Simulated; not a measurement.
# N6La3V2, RPBE +U: a self-consistent calculation at fixed positions

Program: an electronic-structure code (development build), plane waves with its own PAW datasets. The cell is strained, with displaced atoms. It was generated, and needn't be a real material.

## Input

Lengths are in Å, energies in eV and positions fractional. Keys for the starting density, mixing and convergence are left out.

```yaml
crystal:
  lattice:
    - [0.001631, 3.9586, 9.1e-05]
    - [3.960729, 0.001631, 0.000785]
    - [1.979148, 1.979879, -10.249888]
  atoms:
    - { symbol: "N", position: [0.922892, 0.408332, 0.168509] }
    - { symbol: "N", position: [0.408328, 0.913262, 0.175882] }
    - { symbol: "N", position: [0.090605, 0.582947, 0.827138] }
    - { symbol: "N", position: [0.588199, 0.0748, 0.832052] }
    - { symbol: La, position: [0.997011, 0.008224, 0.996983] }
    - { symbol: V, position: [0.392373, 0.405297, 0.203361] }
    - { symbol: V, position: [0.596801, 0.597385, 0.792507] }
    - { symbol: "N", position: [0.302686, 0.305828, 0.39149] }
    - { symbol: "N", position: [0.69479, 0.698369, 0.610957] }
    - { symbol: La, position: [0.814079, 0.817072, 0.364454] }
    - { symbol: La, position: [0.175791, 0.177337, 0.638416] }
kpoints:
  mp_grid: { grid: [5, 5, 2], shift: [0.5, 0.5, 0.5] }
magnetization:
  spin_polarized: false
scf:
  occupations: { method: fermi_dirac }
  lower_state_search: "off"
hamiltonian:
  pseudopotentials: { kind: paw }
  xc: rpbe
  hubbard:
    projectors: all-electron-ortho-atomic
    sites: [{ species: V, l: d, u_eff: 6.93 }]
basis:
  ecutwfc: 420
```

## Result

- Free energy: -26924.4752 eV per cell, -2447.6796 eV per atom (its zero depends on the PAW datasets)
- Energy extrapolated to zero smearing: -26924.4515 eV per cell
- Valence electrons: 89
- k-points at the start of the run: 25
- Spin: not polarised

Electrons near each atom are the smooth valence density's integral over a sphere (radii in Å: N 1.02, La 1.40, V 1.40). The spheres may overlap, only waves up to 11 Å⁻¹ are summed, and the values aren't ionic charges.

| Atom | Electrons |
|---|---|
| N 1 | 4.86 |
| N 2 | 4.87 |
| N 3 | 4.88 |
| N 4 | 4.87 |
| La 5 | 8.27 |
| V 6 | 12.88 |
| V 7 | 12.99 |
| N 8 | 4.79 |
| N 9 | 4.84 |
| La 10 | 8.22 |
| La 11 | 8.23 |

Eigenvalues of the Hubbard occupation matrices (for one spin):

- V 6 3d: 0.22 0.22 0.23 0.43 0.54
- V 7 3d: 0.21 0.21 0.36 0.39 0.48

Long-wave Fourier components of the smooth valence density, as its integral over the cell times exp(-iG·r), in electrons:

| h k l | d, Å | Re | Im |
|---|---|---|---|
| 0 0 1 | 10.250 | 5.59 | 0.41 |
| 0 0 2 | 5.125 | -21.2 | -0.05 |
| 0 1 0 | 3.889 | -7.49 | 0.05 |
| 0 1 1 | 3.889 | -7.18 | -0.37 |
| 1 0 0 | 3.887 | -7.11 | -0.66 |
| 1 0 1 | 3.887 | -7.50 | -0.50 |
| 0 1 -1 | 3.427 | 7.94 | -0.75 |
| 0 1 2 | 3.426 | 8.76 | -0.13 |
| 1 0 -1 | 3.425 | 8.72 | -0.11 |
| 1 0 2 | 3.425 | 8.34 | 0.46 |
| 0 0 3 | 3.417 | -11.5 | -0.34 |
| 0 1 -2 | 2.849 | 18.9 | -1.21 |
| 0 1 3 | 2.848 | 18.6 | 1.33 |
| 1 0 -2 | 2.848 | 19.0 | 0.99 |

This state isn't known to be the ground state.
